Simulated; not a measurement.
# Zr, RPBE: a self-consistent calculation at fixed positions

Program: an electronic-structure code (development build), plane waves with its own PAW datasets. The system is an isolated atom, molecule or cluster in a periodic box.

## Input

Lengths are in Å, energies in eV and positions fractional. Keys for the starting density, mixing and convergence are left out.

```yaml
crystal:
  lattice:
    - [10.55488, 0.0, 0.0]
    - [0.0, 9.419415, 0.0]
    - [0.0, 0.0, 11.660164]
  atoms:
    - { symbol: Zr, position: [0.816246, 0.840809, 0.87234] }
kpoints:
  mp_grid: { grid: [1, 1, 1], shift: [0.0, 0.0, 0.0] }
magnetization:
  spin_polarized: false
scf:
  occupations: { method: methfessel_paxton, width: 0.0135 }
  lower_state_search: "off"
hamiltonian:
  pseudopotentials: { kind: paw }
  xc: rpbe
basis:
  ecutwfc: 420
```

## Result

- Free energy: -4183.7892 eV per cell, -4183.7892 eV per atom (its zero depends on the PAW datasets)
- Energy extrapolated to zero smearing: -4183.7863 eV per cell
- Valence electrons: 12
- k-points at the start of the run: 1
- Spin: not polarised

Electrons near each atom are the smooth valence density's integral over a sphere (radii in Å: Zr 1.40). The spheres may overlap, only waves up to 11 Å⁻¹ are summed, and the values aren't ionic charges.

| Atom | Electrons |
|---|---|
| Zr 1 | 9.67 |

Long-wave Fourier components of the smooth valence density, as its integral over the cell times exp(-iG·r), in electrons:

| h k l | d, Å | Re | Im |
|---|---|---|---|
| 0 0 1 | 11.660 | 7.80 | 8.07 |
| 1 0 0 | 10.555 | 4.47 | 10.1 |
| 0 1 0 | 9.419 | 5.85 | 9.12 |
| 1 0 1 | 7.825 | -3.92 | 9.64 |
| 1 0 -1 | 7.825 | 9.76 | 3.59 |
| 0 1 1 | 7.327 | -2.34 | 9.93 |
| 0 1 -1 | 7.327 | 10.0 | 2.01 |
| 1 1 0 | 7.028 | -5.56 | 8.41 |
| 1 -1 0 | 7.028 | 9.96 | 1.55 |
| 1 1 1 | 6.019 | -9.37 | 1.75 |
| 1 1 -1 | 6.019 | 2.06 | 9.31 |
| 1 -1 1 | 6.019 | 5.50 | 7.79 |
| 1 -1 -1 | 6.019 | 7.60 | -5.75 |
| 0 0 2 | 5.830 | -0.32 | 9.41 |

A later search on this cell and these settings reached a state 152 meV per atom lower, so the state above isn't the ground state.
